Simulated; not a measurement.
# Ni4Sb4S4, PBE: a self-consistent calculation at fixed positions

Program: an electronic-structure code (development build), plane waves with its own PAW datasets. The cell is a slab in vacuum. It was generated, and needn't be a real material.

## Input

Lengths are in Å, energies in eV and positions fractional. Keys for the starting density, mixing and convergence are left out.

```yaml
crystal:
  lattice:
    - [5.955261, 0.0, 0.0]
    - [-0.093008, -5.888578, 0.0]
    - [0.0, 0.0, 14.443733]
  atoms:
    - { symbol: Ni, position: [0.974, 0.9522, 0.088189] }
    - { symbol: Ni, position: [0.006494, 0.499425, 0.305795] }
    - { symbol: Ni, position: [0.564405, 0.451395, 0.102706] }
    - { symbol: Ni, position: [0.475019, 0.982061, 0.323647] }
    - { symbol: Sb, position: [0.175109, 0.376588, 0.062089] }
    - { symbol: Sb, position: [0.881031, 0.135082, 0.247427] }
    - { symbol: Sb, position: [0.402626, 0.939433, 0.142645] }
    - { symbol: Sb, position: [0.60219, 0.602456, 0.352224] }
    - { symbol: S, position: [0.389791, 0.395574, 0.261917] }
    - { symbol: S, position: [0.611446, 0.039112, 0.054843] }
    - { symbol: S, position: [0.197077, 0.919934, 0.360383] }
    - { symbol: S, position: [0.835406, 0.601332, 0.160524] }
kpoints:
  mp_grid: { grid: [3, 3, 1], shift: [0.5, 0.0, 0.0] }
magnetization:
  spin_polarized: false
scf:
  occupations: { method: fermi_dirac }
  lower_state_search: "off"
hamiltonian:
  pseudopotentials: { kind: paw }
  xc: pbe
basis:
  ecutwfc: 420
```

## Result

- Free energy: -52897.5488 eV per cell, -4408.1291 eV per atom (its zero depends on the PAW datasets)
- Energy extrapolated to zero smearing: -52897.4092 eV per cell
- Valence electrons: 156
- k-points at the start of the run: 5
- Spin: not polarised

Electrons near each atom are the smooth valence density's integral over a sphere (radii in Å: Ni 1.38, Sb 1.40, S 1.32). The spheres may overlap, only waves up to 11 Å⁻¹ are summed, and the values aren't ionic charges.

| Atom | Electrons |
|---|---|
| Ni 1 | 17.56 |
| Ni 2 | 17.54 |
| Ni 3 | 17.91 |
| Ni 4 | 18.41 |
| Sb 5 | 13.03 |
| Sb 6 | 13.07 |
| Sb 7 | 13.78 |
| Sb 8 | 13.34 |
| S 9 | 5.53 |
| S 10 | 6.07 |
| S 11 | 5.95 |
| S 12 | 5.53 |

Long-wave Fourier components of the smooth valence density, as its integral over the cell times exp(-iG·r), in electrons:

| h k l | d, Å | Re | Im |
|---|---|---|---|
| 0 0 1 | 14.444 | 33.7 | -113 |
| 0 0 2 | 7.222 | -25.8 | -19.2 |
| 1 0 0 | 5.955 | -7.51 | 3.14 |
| 0 1 0 | 5.889 | 2.15 | -3.26 |
| 1 0 1 | 5.505 | 10.4 | 3.74 |
| 1 0 -1 | 5.505 | 0.45 | -8.00 |
| 0 1 1 | 5.453 | 3.14 | -12.9 |
| 0 1 -1 | 5.453 | 5.06 | -9.46 |
| 0 0 3 | 4.815 | 29.5 | -30.5 |
| 1 0 2 | 4.594 | -0.44 | -11.8 |
| 1 0 -2 | 4.594 | -0.08 | -2.03 |
| 0 1 2 | 4.564 | -11.0 | -6.85 |
| 0 1 -2 | 4.564 | 9.36 | 6.78 |
| 1 -1 0 | 4.220 | -0.40 | 1.06 |

This state isn't known to be the ground state.
